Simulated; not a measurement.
# O8V2La2, LDA: a self-consistent calculation at fixed positions

Program: an electronic-structure code (development build), plane waves with its own PAW datasets. The cell is a known structure type with other elements put in, at an estimated volume. It was generated, and needn't be a real material.

## Input

Lengths are in Å, energies in eV and positions fractional. Keys for the starting density, mixing and convergence are left out.

```yaml
crystal:
  lattice:
    - [-3.675857, 3.675857, 3.252925]
    - [3.675857, -3.675857, 3.252925]
    - [3.675857, 3.675857, -3.252925]
  atoms:
    - { symbol: O, position: [0.54, 0.35, 0.19] }
    - { symbol: O, position: [0.1, 0.41, 0.31] }
    - { symbol: O, position: [0.16, 0.35, 0.81] }
    - { symbol: O, position: [0.1, 0.79, 0.69] }
    - { symbol: O, position: [0.21, 0.9, 0.31] }
    - { symbol: O, position: [0.65, 0.46, 0.81] }
    - { symbol: O, position: [0.59, 0.9, 0.69] }
    - { symbol: O, position: [0.65, 0.84, 0.19] }
    - { symbol: V, position: [0.5, 0.5, 0.0] }
    - { symbol: V, position: [0.25, 0.75, 0.5] }
    - { symbol: La, position: [0.0, 0.0, 0.0] }
    - { symbol: La, position: [0.75, 0.25, 0.5] }
kpoints:
  mp_grid: { grid: [4, 4, 4], shift: [0.0, 0.0, 0.0] }
magnetization:
  spin_polarized: false
scf:
  occupations: { method: fermi_dirac, width: 0.0186 }
  lower_state_search: "off"
hamiltonian:
  pseudopotentials: { kind: paw }
  xc: lda
basis:
  ecutwfc: 420
```

## Result

- Free energy: -22331.2369 eV per cell, -1860.9364 eV per atom (its zero depends on the PAW datasets)
- Energy extrapolated to zero smearing: -22331.2369 eV per cell
- Valence electrons: 96
- k-points at the start of the run: 13
- Spin: not polarised

Electrons near each atom are the smooth valence density's integral over a sphere (radii in Å: O 0.95, V 1.40, La 1.40). The spheres may overlap, only waves up to 11 Å⁻¹ are summed, and the values aren't ionic charges.

| Atom | Electrons |
|---|---|
| O 1 | 5.71 |
| O 2 | 5.71 |
| O 3 | 5.71 |
| O 4 | 5.71 |
| O 5 | 5.71 |
| O 6 | 5.71 |
| O 7 | 5.71 |
| O 8 | 5.71 |
| V 9 | 14.97 |
| V 10 | 14.97 |
| La 11 | 8.23 |
| La 12 | 8.23 |

Long-wave Fourier components of the smooth valence density, as its integral over the cell times exp(-iG·r), in electrons:

| h k l | d, Å | Re | Im |
|---|---|---|---|
| 0 1 0 | 4.872 | -6.62 | 6.62 |
| 0 1 -1 | 4.872 | -6.62 | -6.62 |
| 1 0 0 | 4.872 | -6.62 | -6.62 |
| 1 0 -1 | 4.872 | -6.62 | 6.62 |
| 1 -1 1 | 3.676 | 34.6 | 0.00 |
| 1 -1 -1 | 3.676 | 34.6 | 0.00 |
| 0 1 1 | 2.934 | -10.1 | -10.1 |
| 0 1 -2 | 2.934 | -10.1 | 10.1 |
| 1 0 1 | 2.934 | -10.1 | 10.1 |
| 1 0 -2 | 2.934 | -10.1 | -10.1 |
| 2 -1 0 | 2.934 | -10.1 | 10.1 |
| 2 -1 -1 | 2.934 | -10.1 | -10.1 |
| 1 -2 0 | 2.934 | -10.1 | 10.1 |
| 1 -2 1 | 2.934 | -10.1 | -10.1 |

This state isn't known to be the ground state.
